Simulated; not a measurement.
# Fe3Mo3P3, a composed functional +U: a self-consistent calculation at fixed positions

Program: an electronic-structure code (development build), plane waves with its own PAW datasets. The cell is a known structure type with other elements put in, then strained and with its atoms displaced. It was generated, and needn't be a real material.

## Input

Lengths are in Å, energies in eV and positions fractional. Keys for the starting density, mixing and convergence are left out.

```yaml
crystal:
  lattice:
    - [2.9019, 5.058443, 0.008216]
    - [-2.905362, 5.060441, 0.009167]
    - [-0.000601, 0.006343, 3.681336]
  atoms:
    - { symbol: Fe, position: [0.255406, 0.764736, 0.001153] }
    - { symbol: Fe, position: [0.732382, 0.012474, 0.045197] }
    - { symbol: Fe, position: [0.982603, 0.257997, 0.997507] }
    - { symbol: Mo, position: [0.56264, 0.439043, 0.51917] }
    - { symbol: Mo, position: [0.420594, 0.996889, 0.498414] }
    - { symbol: Mo, position: [0.989249, 0.588835, 0.490666] }
    - { symbol: P, position: [0.315364, 0.366778, 0.018703] }
    - { symbol: P, position: [0.646937, 0.68649, 0.971677] }
    - { symbol: P, position: [0.962152, 0.032752, 0.483105] }
kpoints:
  mp_grid: { grid: [4, 4, 5], shift: [0.5, 0.5, 0.0] }
magnetization:
  spin_polarized: false
scf:
  occupations: { method: fermi_dirac }
  lower_state_search: "off"
hamiltonian:
  pseudopotentials: { kind: paw }
  xc: { exchange: pbe, correlation: lyp }
  hubbard:
    projectors: all-electron-ortho-atomic
    sites:
      - { species: Fe, l: d, u: 6.88, j: 0.84 }
      - { species: Mo, l: d, u: 3.7, j: 0.41 }
total_charge: 1
basis:
  ecutwfc: 420
```

## Result

- Free energy: -30566.5861 eV per cell, -3396.2873 eV per atom (its zero depends on the PAW datasets)
- Energy extrapolated to zero smearing: -30566.5318 eV per cell
- Valence electrons: 104
- k-points at the start of the run: 40
- Spin: not polarised

Electrons near each atom are the smooth valence density's integral over a sphere (radii in Å: Fe 1.40, Mo 1.40, P 1.39). The spheres may overlap, only waves up to 11 Å⁻¹ are summed, and the values aren't ionic charges.

| Atom | Electrons |
|---|---|
| Fe 1 | 16.58 |
| Fe 2 | 16.57 |
| Fe 3 | 16.40 |
| Mo 4 | 13.00 |
| Mo 5 | 12.86 |
| Mo 6 | 12.85 |
| P 7 | 5.44 |
| P 8 | 5.71 |
| P 9 | 5.43 |

Eigenvalues of the Hubbard occupation matrices (for one spin):

- Fe 1 3d: 0.43 0.46 0.85 0.87 0.90
- Fe 2 3d: 0.42 0.46 0.85 0.89 0.90
- Fe 3 3d: 0.39 0.48 0.85 0.88 0.92
- Mo 4 4d: 0.45 0.54 0.56 0.58 0.61
- Mo 5 4d: 0.39 0.54 0.56 0.58 0.64
- Mo 6 4d: 0.43 0.53 0.56 0.59 0.62

Long-wave Fourier components of the smooth valence density, as its integral over the cell times exp(-iG·r), in electrons:

| h k l | d, Å | Re | Im |
|---|---|---|---|
| 1 1 0 | 5.059 | 6.34 | -1.90 |
| 0 1 0 | 5.038 | 5.74 | 0.74 |
| 1 0 0 | 5.035 | 2.91 | 1.57 |
| 0 0 1 | 3.681 | 12.4 | -3.11 |
| 1 1 1 | 2.982 | 18.3 | -0.40 |
| 0 1 1 | 2.975 | 13.9 | -5.58 |
| 1 0 1 | 2.974 | 14.8 | -0.72 |
| 1 1 -1 | 2.972 | 10.1 | -2.76 |
| 1 0 -1 | 2.970 | 10.1 | 1.33 |
| 0 1 -1 | 2.970 | 13.7 | 2.39 |
| 1 2 0 | 2.917 | -13.1 | 8.17 |
| 2 1 0 | 2.916 | -16.0 | -10.9 |
| 1 -1 0 | 2.904 | -17.9 | 10.4 |
| 2 2 0 | 2.530 | 2.23 | -4.21 |

This state isn't known to be the ground state.
